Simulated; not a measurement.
# CdF5, PBE: a self-consistent calculation at fixed positions

Program: an electronic-structure code (development build), plane waves with its own PAW datasets. The system is an isolated atom, molecule or cluster in a periodic box.

## Input

Lengths are in Å, energies in eV and positions fractional. Keys for the starting density, mixing and convergence are left out.

```yaml
crystal:
  lattice:
    - [13.719092, 0.0, 0.0]
    - [0.0, 13.719092, 0.0]
    - [0.0, 0.0, 13.719092]
  atoms:
    - { symbol: Cd, position: [0.5, 0.5, 0.5] }
    - { symbol: F, position: [0.648901536, 0.5, 0.5] }
    - { symbol: F, position: [0.425549232, 0.628952513, 0.5] }
    - { symbol: F, position: [0.425549232, 0.371047487, 0.5] }
    - { symbol: F, position: [0.5, 0.5, 0.648901536] }
    - { symbol: F, position: [0.5, 0.5, 0.351098464] }
kpoints:
  mp_grid: { grid: [1, 1, 1], shift: [0.0, 0.0, 0.0] }
magnetization:
  spin_polarized: false
scf:
  occupations: { method: fermi_dirac, width: 0.0116 }
  lower_state_search: "off"
hamiltonian:
  pseudopotentials: { kind: paw }
  xc: pbe
basis:
  ecutwfc: 420
```

## Result

- Free energy: -12285.4027 eV per cell, -2047.5671 eV per atom (its zero depends on the PAW datasets)
- Energy extrapolated to zero smearing: -12285.3854 eV per cell
- Valence electrons: 55
- k-points at the start of the run: 1
- Spin: not polarised

Electrons near each atom are the smooth valence density's integral over a sphere (radii in Å: Cd 1.40, F 0.96). The spheres may overlap, only waves up to 11 Å⁻¹ are summed, and the values aren't ionic charges.

| Atom | Electrons |
|---|---|
| Cd 1 | 18.92 |
| F 2 | 6.49 |
| F 3 | 6.49 |
| F 4 | 6.49 |
| F 5 | 6.47 |
| F 6 | 6.47 |

Long-wave Fourier components of the smooth valence density, as its integral over the cell times exp(-iG·r), in electrons:

| h k l | d, Å | Re | Im |
|---|---|---|---|
| 0 0 1 | 13.719 | -48.4 | 0.00 |
| 0 1 0 | 13.719 | -49.7 | 0.00 |
| 1 0 0 | 13.719 | -49.7 | -0.68 |
| 0 1 1 | 9.701 | 43.2 | 0.00 |
| 0 1 -1 | 9.701 | 43.2 | 0.00 |
| 1 0 1 | 9.701 | 43.2 | 0.67 |
| 1 0 -1 | 9.701 | 43.2 | 0.67 |
| 1 1 0 | 9.701 | 45.0 | -1.28 |
| 1 -1 0 | 9.701 | 45.0 | -1.28 |
| 1 1 1 | 7.921 | -38.7 | 1.26 |
| 1 1 -1 | 7.921 | -38.7 | 1.26 |
| 1 -1 1 | 7.921 | -38.7 | 1.26 |
| 1 -1 -1 | 7.921 | -38.7 | 1.26 |
| 0 0 2 | 6.859 | 34.0 | 0.00 |

This state isn't known to be the ground state.
